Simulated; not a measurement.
# VCe7O16, r2SCAN: a self-consistent calculation at fixed positions

Program: an electronic-structure code (development build), plane waves with its own PAW datasets. The cell is a crystal's, with a point defect. It was generated, and needn't be a real material.

## Input

Lengths are in Å, energies in eV and positions fractional. Keys for the starting density, mixing and convergence are left out.

```yaml
crystal:
  lattice:
    - [0.0, 5.47352722, 5.47352722]
    - [5.47352722, 0.0, 5.47352722]
    - [5.47352722, 5.47352722, 0.0]
  atoms:
    - { symbol: V, position: [0.0, 0.0, 0.0], spin: 3.0 }
    - { symbol: Ce, position: [0.0, 0.0, 0.5] }
    - { symbol: Ce, position: [0.0, 0.5, 0.0] }
    - { symbol: Ce, position: [0.0, 0.5, 0.5] }
    - { symbol: Ce, position: [0.5, 0.0, 0.0] }
    - { symbol: Ce, position: [0.5, 0.0, 0.5] }
    - { symbol: Ce, position: [0.5, 0.5, 0.0] }
    - { symbol: Ce, position: [0.5, 0.5, 0.5] }
    - { symbol: O, position: [0.125, 0.125, 0.125] }
    - { symbol: O, position: [0.125, 0.125, 0.625] }
    - { symbol: O, position: [0.125, 0.625, 0.125] }
    - { symbol: O, position: [0.125, 0.625, 0.625] }
    - { symbol: O, position: [0.625, 0.125, 0.125] }
    - { symbol: O, position: [0.625, 0.125, 0.625] }
    - { symbol: O, position: [0.625, 0.625, 0.125] }
    - { symbol: O, position: [0.625, 0.625, 0.625] }
    - { symbol: O, position: [0.375, 0.375, 0.375] }
    - { symbol: O, position: [0.375, 0.375, 0.875] }
    - { symbol: O, position: [0.375, 0.875, 0.375] }
    - { symbol: O, position: [0.375, 0.875, 0.875] }
    - { symbol: O, position: [0.875, 0.375, 0.375] }
    - { symbol: O, position: [0.875, 0.375, 0.875] }
    - { symbol: O, position: [0.875, 0.875, 0.375] }
    - { symbol: O, position: [0.875, 0.875, 0.875] }
kpoints:
  mp_grid: { grid: [3, 3, 3], shift: [0.0, 0.0, 0.0] }
magnetization:
  spin_polarized: true
scf:
  occupations: { method: fermi_dirac }
hamiltonian:
  pseudopotentials: { kind: paw }
  xc: r2scan
basis:
  ecutwfc: 500
total_charge: -2
```

## Result

- Free energy: -58160.1765 eV per cell, -2423.3407 eV per atom (its zero depends on the PAW datasets)
- Energy extrapolated to zero smearing: -58159.9557 eV per cell
- Valence electrons: 195
- k-points at the start of the run: 4
- Spin: collinear
- Total spin moment of the cell: about 2.3 μB

Electrons near each atom are the smooth valence density's integral over a sphere (radii in Å: V 1.40, Ce 1.40, O 0.95). The spheres may overlap, only waves up to 11 Å⁻¹ are summed, and the values aren't ionic charges. The spin moments are the program's own, from other spheres that don't overlap.

| Atom | Electrons | Spin moment, μB |
|---|---|---|
| V 1 | 11.52 | 1.85 |
| Ce 2 | 9.40 | 0.05 |
| Ce 3 | 9.40 | 0.05 |
| Ce 4 | 9.40 | 0.05 |
| Ce 5 | 9.40 | 0.05 |
| Ce 6 | 9.40 | 0.05 |
| Ce 7 | 9.40 | 0.05 |
| Ce 8 | 9.41 | 0.07 |
| O 9 | 5.70 | -0.02 |
| O 10 | 5.70 | -0.02 |
| O 11 | 5.70 | -0.02 |
| O 12 | 5.74 | -0.01 |
| O 13 | 5.70 | -0.02 |
| O 14 | 5.74 | -0.01 |
| O 15 | 5.74 | -0.01 |
| O 16 | 5.74 | -0.01 |
| O 17 | 5.74 | -0.01 |
| O 18 | 5.74 | -0.01 |
| O 19 | 5.74 | -0.01 |
| O 20 | 5.70 | -0.02 |
| O 21 | 5.74 | -0.01 |
| O 22 | 5.70 | -0.02 |
| O 23 | 5.70 | -0.02 |
| O 24 | 5.70 | -0.02 |

Long-wave Fourier components of the smooth valence density, as its integral over the cell times exp(-iG·r), in electrons:

| h k l | d, Å | Re | Im |
|---|---|---|---|
| 0 0 1 | 6.320 | 2.09 | 0.00 |
| 0 1 0 | 6.320 | 2.09 | 0.00 |
| 1 0 0 | 6.320 | 2.09 | 0.00 |
| 1 1 1 | 6.320 | 2.09 | 0.00 |
| 0 1 1 | 5.473 | 2.34 | 0.00 |
| 1 0 1 | 5.473 | 2.34 | 0.00 |
| 1 1 0 | 5.473 | 2.34 | 0.00 |
| 0 1 -1 | 3.870 | 3.03 | 0.00 |
| 1 0 -1 | 3.870 | 3.03 | 0.00 |
| 1 1 2 | 3.870 | 3.03 | 0.00 |
| 1 2 1 | 3.870 | 3.03 | 0.00 |
| 1 -1 0 | 3.870 | 3.03 | 0.00 |
| 2 1 1 | 3.870 | 3.03 | 0.00 |
| 0 1 2 | 3.301 | 3.43 | 0.00 |

This state isn't known to be the ground state. An open f shell has many self-consistent states, and a run often ends in a higher one.
